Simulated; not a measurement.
# In4Nb4O16, r2SCAN: a self-consistent calculation at fixed positions

Program: an electronic-structure code (development build), plane waves with its own PAW datasets. The cell is disordered. It was generated, and needn't be a real material.

## Input

Lengths are in Å, energies in eV and positions fractional. Keys for the starting density, mixing and convergence are left out.

```yaml
crystal:
  lattice:
    - [7.67816, -0.988361, -0.340094]
    - [0.10216, 6.20955, 0.54846]
    - [-0.439046, -0.818582, 5.954262]
  atoms:
    - { symbol: In, position: [0.726908, 0.859749, 0.311114] }
    - { symbol: In, position: [0.368415, 0.536036, 0.985126] }
    - { symbol: In, position: [0.200733, 0.333243, 0.35809] }
    - { symbol: In, position: [0.520639, 0.561776, 0.531982] }
    - { symbol: Nb, position: [0.333935, 0.893895, 0.31189] }
    - { symbol: Nb, position: [0.947417, 0.896013, 0.739841] }
    - { symbol: Nb, position: [0.487225, 0.151399, 0.748152] }
    - { symbol: Nb, position: [0.693043, 0.355024, 0.184585] }
    - { symbol: O, position: [0.298975, 0.176922, 0.048753] }
    - { symbol: O, position: [0.522485, 0.875965, 0.013564] }
    - { symbol: O, position: [0.252429, 0.905526, 0.913522] }
    - { symbol: O, position: [0.787185, 0.51466, 0.770038] }
    - { symbol: O, position: [0.041305, 0.984298, 0.364058] }
    - { symbol: O, position: [0.940495, 0.486504, 0.460224] }
    - { symbol: O, position: [0.807406, 0.236184, 0.819194] }
    - { symbol: O, position: [0.870328, 0.077535, 0.076498] }
    - { symbol: O, position: [0.84648, 0.674524, 0.036578] }
    - { symbol: O, position: [0.950475, 0.206365, 0.508104] }
    - { symbol: O, position: [0.024719, 0.526713, 0.74892] }
    - { symbol: O, position: [0.640711, 0.686601, 0.881738] }
    - { symbol: O, position: [0.346593, 0.778202, 0.694204] }
    - { symbol: O, position: [0.144101, 0.673127, 0.5349] }
    - { symbol: O, position: [0.109548, 0.686222, 0.000661] }
    - { symbol: O, position: [0.993949, 0.516439, 0.17994] }
kpoints:
  mp_grid: { grid: [3, 3, 3], shift: [0.0, 0.0, 0.5] }
magnetization:
  spin_polarized: false
scf:
  occupations: { method: gaussian, width: 0.1554 }
  lower_state_search: "off"
hamiltonian:
  pseudopotentials: { kind: paw }
  xc: r2scan
basis:
  ecutwfc: 500
```

## Result

- Free energy: -49744.8932 eV per cell, -2072.7039 eV per atom (its zero depends on the PAW datasets)
- Energy extrapolated to zero smearing: -49744.8110 eV per cell
- Valence electrons: 200
- k-points at the start of the run: 14
- Spin: not polarised

Electrons near each atom are the smooth valence density's integral over a sphere (radii in Å: In 1.40, Nb 1.40, O 0.95). The spheres may overlap, only waves up to 11 Å⁻¹ are summed, and the values aren't ionic charges.

| Atom | Electrons |
|---|---|
| In 1 | 11.52 |
| In 2 | 11.53 |
| In 3 | 11.42 |
| In 4 | 11.69 |
| Nb 5 | 10.99 |
| Nb 6 | 10.71 |
| Nb 7 | 10.94 |
| Nb 8 | 10.87 |
| O 9 | 5.56 |
| O 10 | 5.61 |
| O 11 | 5.53 |
| O 12 | 5.46 |
| O 13 | 5.49 |
| O 14 | 5.48 |
| O 15 | 5.41 |
| O 16 | 5.48 |
| O 17 | 5.51 |
| O 18 | 5.47 |
| O 19 | 5.43 |
| O 20 | 5.55 |
| O 21 | 5.57 |
| O 22 | 5.47 |
| O 23 | 5.51 |
| O 24 | 5.51 |

Long-wave Fourier components of the smooth valence density, as its integral over the cell times exp(-iG·r), in electrons:

| h k l | d, Å | Re | Im |
|---|---|---|---|
| 1 0 0 | 7.655 | 3.63 | -0.30 |
| 0 1 0 | 6.182 | -9.90 | 17.6 |
| 0 0 1 | 5.986 | 7.45 | -1.27 |
| 1 -1 0 | 5.120 | -5.66 | -1.60 |
| 1 0 -1 | 4.975 | -6.95 | 8.80 |
| 1 1 0 | 4.550 | 2.83 | -5.48 |
| 1 0 1 | 4.493 | -11.8 | 0.40 |
| 0 1 -1 | 4.439 | 9.13 | 7.52 |
| 0 1 1 | 4.174 | -4.75 | 1.81 |
| 1 -1 -1 | 3.928 | -16.2 | -2.28 |
| 1 -1 1 | 3.855 | 5.94 | -15.3 |
| 2 0 0 | 3.828 | 1.01 | 16.6 |
| 1 1 -1 | 3.826 | 3.95 | -4.42 |
| 1 1 1 | 3.448 | -6.35 | 17.2 |

This state isn't known to be the ground state.
